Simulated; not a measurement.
# O7As3YBa2, PBE: a self-consistent calculation at fixed positions

Program: an electronic-structure code (development build), plane waves with its own PAW datasets. The cell is a known structure type with other elements put in, at an estimated volume. It was generated, and needn't be a real material.

## Input

Lengths are in Å, energies in eV and positions fractional. Keys for the starting density, mixing and convergence are left out.

```yaml
crystal:
  lattice:
    - [3.928113, 0.0, 0.0]
    - [0.0, 3.989812, 0.0]
    - [0.0, 0.0, 11.992057]
  atoms:
    - { symbol: O, position: [0.0, 0.5, 0.372] }
    - { symbol: O, position: [0.0, 0.5, 0.628] }
    - { symbol: As, position: [0.0, 0.0, 0.0] }
    - { symbol: "Y", position: [0.5, 0.5, 0.5] }
    - { symbol: As, position: [0.0, 0.0, 0.354] }
    - { symbol: As, position: [0.0, 0.0, 0.646] }
    - { symbol: O, position: [0.5, 0.0, 0.389] }
    - { symbol: O, position: [0.5, 0.0, 0.611] }
    - { symbol: O, position: [0.0, 0.5, 0.0] }
    - { symbol: O, position: [0.0, 0.0, 0.157] }
    - { symbol: O, position: [0.0, 0.0, 0.843] }
    - { symbol: Ba, position: [0.5, 0.5, 0.183] }
    - { symbol: Ba, position: [0.5, 0.5, 0.817] }
kpoints:
  mp_grid: { grid: [5, 5, 2], shift: [0.0, 0.0, 0.5] }
magnetization:
  spin_polarized: false
scf:
  occupations: { method: fermi_dirac, width: 0.0721 }
  lower_state_search: "off"
hamiltonian:
  pseudopotentials: { kind: paw }
  xc: pbe
basis:
  ecutwfc: 420
```

## Result

- Free energy: -34293.1012 eV per cell, -2637.9309 eV per atom (its zero depends on the PAW datasets)
- Energy extrapolated to zero smearing: -34293.0781 eV per cell
- Valence electrons: 118
- k-points at the start of the run: 9
- Spin: not polarised

Electrons near each atom are the smooth valence density's integral over a sphere (radii in Å: O 0.95, As 1.40, Y 1.40, Ba 1.40). The spheres may overlap, only waves up to 11 Å⁻¹ are summed, and the values aren't ionic charges.

| Atom | Electrons |
|---|---|
| O 1 | 5.72 |
| O 2 | 5.72 |
| As 3 | 14.73 |
| Y 4 | 8.86 |
| As 5 | 14.44 |
| As 6 | 14.44 |
| O 7 | 5.73 |
| O 8 | 5.73 |
| O 9 | 5.66 |
| O 10 | 5.66 |
| O 11 | 5.66 |
| Ba 12 | 7.38 |
| Ba 13 | 7.38 |

Long-wave Fourier components of the smooth valence density, as its integral over the cell times exp(-iG·r), in electrons:

| h k l | d, Å | Re | Im |
|---|---|---|---|
| 0 0 1 | 11.992 | -10.7 | 0.00 |
| 0 0 2 | 5.996 | 8.17 | 0.00 |
| 0 0 3 | 3.997 | 23.9 | 0.00 |
| 0 1 0 | 3.990 | 22.8 | 0.00 |
| 1 0 0 | 3.928 | 33.0 | 0.00 |
| 0 1 1 | 3.786 | -0.13 | 0.00 |
| 0 1 -1 | 3.786 | -0.13 | 0.00 |
| 1 0 1 | 3.733 | 11.3 | 0.00 |
| 1 0 -1 | 3.733 | 11.3 | 0.00 |
| 0 1 2 | 3.322 | -1.74 | 0.00 |
| 0 1 -2 | 3.322 | -1.74 | 0.00 |
| 1 0 2 | 3.286 | 3.47 | 0.00 |
| 1 0 -2 | 3.286 | 3.47 | 0.00 |
| 0 0 4 | 2.998 | -21.6 | 0.00 |

This state isn't known to be the ground state.
